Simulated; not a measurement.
# Si2La2Ru2, r2SCAN: a self-consistent calculation at fixed positions

Program: an electronic-structure code (development build), plane waves with its own PAW datasets. The cell matches entry 1536459 of the Crystallography Open Database, at 1.020 times its volume per atom.

## Input

Lengths are in Å, energies in eV and positions fractional. Keys for the starting density, mixing and convergence are left out.

```yaml
crystal:
  lattice:
    - [4.239617, 0.0, 0.0]
    - [0.0, 4.239617, 0.0]
    - [0.0, 0.0, 7.126101]
  atoms:
    - { symbol: Si, position: [0.25, 0.25, 0.175] }
    - { symbol: Si, position: [0.75, 0.75, 0.825] }
    - { symbol: La, position: [0.25, 0.25, 0.679] }
    - { symbol: La, position: [0.75, 0.75, 0.321] }
    - { symbol: Ru, position: [0.75, 0.25, 0.0] }
    - { symbol: Ru, position: [0.25, 0.75, 0.0] }
kpoints:
  mp_grid: { grid: [4, 4, 3], shift: [0.0, 0.0, 0.5] }
magnetization:
  spin_polarized: false
scf:
  occupations: { method: fermi_dirac }
  lower_state_search: "off"
hamiltonian:
  pseudopotentials: { kind: paw }
  xc: r2scan
basis:
  ecutwfc: 500
```

## Result

- Free energy: -25593.9799 eV per cell, -4265.6633 eV per atom (its zero depends on the PAW datasets)
- Energy extrapolated to zero smearing: -25593.9126 eV per cell
- Valence electrons: 62
- k-points at the start of the run: 12
- Spin: not polarised

Electrons near each atom are the smooth valence density's integral over a sphere (radii in Å: Si 1.40, La 1.40, Ru 1.40). The spheres may overlap, only waves up to 11 Å⁻¹ are summed, and the values aren't ionic charges.

| Atom | Electrons |
|---|---|
| Si 1 | 3.71 |
| Si 2 | 3.71 |
| La 3 | 8.26 |
| La 4 | 8.26 |
| Ru 5 | 15.39 |
| Ru 6 | 15.39 |

Long-wave Fourier components of the smooth valence density, as its integral over the cell times exp(-iG·r), in electrons:

| h k l | d, Å | Re | Im |
|---|---|---|---|
| 0 0 1 | 7.126 | 24.5 | 0.00 |
| 0 1 1 | 3.643 | 6.53 | 0.00 |
| 0 1 -1 | 3.643 | -6.53 | 0.00 |
| 1 0 1 | 3.643 | 6.53 | 0.00 |
| 1 0 -1 | 3.643 | -6.53 | 0.00 |
| 0 0 2 | 3.563 | 13.5 | 0.00 |
| 1 1 0 | 2.998 | 9.22 | 0.00 |
| 1 -1 0 | 2.998 | -9.22 | 0.00 |
| 1 1 1 | 2.763 | 20.2 | 0.00 |
| 1 1 -1 | 2.763 | 20.2 | 0.00 |
| 1 -1 1 | 2.763 | -20.2 | 0.00 |
| 1 -1 -1 | 2.763 | -20.2 | 0.00 |
| 0 1 2 | 2.728 | -6.33 | 0.00 |
| 0 1 -2 | 2.728 | 6.33 | 0.00 |

This state isn't known to be the ground state.
